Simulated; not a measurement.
# Hg8Pb4, r2SCAN with spin-orbit coupling: a self-consistent calculation at fixed positions

Program: an electronic-structure code (development build), plane waves with its own PAW datasets. The cell is a known structure type with other elements put in, at an estimated volume. It was generated, and needn't be a real material.

## Input

Lengths are in Å, energies in eV and positions fractional. Keys for the starting density, mixing and convergence are left out.

```yaml
crystal:
  lattice:
    - [8.03383, 0.0, 0.0]
    - [0.0, 5.128523, 0.0]
    - [0.0, 0.0, 9.645353]
  atoms:
    - { symbol: Hg, position: [0.847, 0.25, 0.077] }
    - { symbol: Hg, position: [0.653, 0.75, 0.577] }
    - { symbol: Hg, position: [0.347, 0.25, 0.423] }
    - { symbol: Hg, position: [0.153, 0.75, 0.923] }
    - { symbol: Hg, position: [0.982, 0.25, 0.676] }
    - { symbol: Hg, position: [0.518, 0.75, 0.176] }
    - { symbol: Hg, position: [0.482, 0.25, 0.824] }
    - { symbol: Hg, position: [0.018, 0.75, 0.324] }
    - { symbol: Pb, position: [0.248, 0.25, 0.102] }
    - { symbol: Pb, position: [0.252, 0.75, 0.602] }
    - { symbol: Pb, position: [0.748, 0.25, 0.398] }
    - { symbol: Pb, position: [0.752, 0.75, 0.898] }
kpoints:
  mp_grid: { grid: [3, 4, 2], shift: [0.5, 0.5, 0.0] }
magnetization:
  noncollinear: true
  spin_orbit: true
scf:
  occupations: { method: methfessel_paxton, width: 0.0203 }
hamiltonian:
  pseudopotentials: { kind: paw_fr }
  xc: r2scan
basis:
  ecutwfc: 500
```

## Result

- Free energy: -157971.1464 eV per cell, -13164.2622 eV per atom (its zero depends on the PAW datasets)
- Energy extrapolated to zero smearing: -157971.1462 eV per cell
- Valence electrons: 216
- k-points at the start of the run: 8
- Spin: spinor wavefunctions, with every site's spin moment under 0.01 μB

Electrons near each atom are the smooth valence density's integral over a sphere (radii in Å: Hg 1.40, Pb 1.40). The spheres may overlap, only waves up to 11 Å⁻¹ are summed, and the values aren't ionic charges.

| Atom | Electrons |
|---|---|
| Hg 1 | 18.50 |
| Hg 2 | 18.50 |
| Hg 3 | 18.50 |
| Hg 4 | 18.50 |
| Hg 5 | 18.48 |
| Hg 6 | 18.48 |
| Hg 7 | 18.48 |
| Hg 8 | 18.48 |
| Pb 9 | 11.93 |
| Pb 10 | 11.93 |
| Pb 11 | 11.93 |
| Pb 12 | 11.93 |

Long-wave Fourier components of the smooth valence density, as its integral over the cell times exp(-iG·r), in electrons:

| h k l | d, Å | Re | Im |
|---|---|---|---|
| 1 0 1 | 6.173 | 4.78 | 0.00 |
| 1 0 -1 | 6.173 | 4.78 | 0.00 |
| 0 0 2 | 4.823 | 10.1 | 0.00 |
| 0 1 1 | 4.528 | 3.01 | 0.00 |
| 0 1 -1 | 4.528 | -3.01 | 0.00 |
| 1 0 2 | 4.135 | 9.90 | 0.00 |
| 1 0 -2 | 4.135 | -9.90 | 0.00 |
| 2 0 0 | 4.017 | 0.06 | 0.00 |
| 1 1 1 | 3.945 | 10.4 | 0.00 |
| 1 1 -1 | 3.945 | 10.4 | 0.00 |
| 1 -1 1 | 3.945 | -10.4 | 0.00 |
| 1 -1 -1 | 3.945 | -10.4 | 0.00 |
| 2 0 1 | 3.708 | 13.2 | 0.00 |
| 2 0 -1 | 3.708 | -13.2 | 0.00 |

This state isn't known to be the ground state.
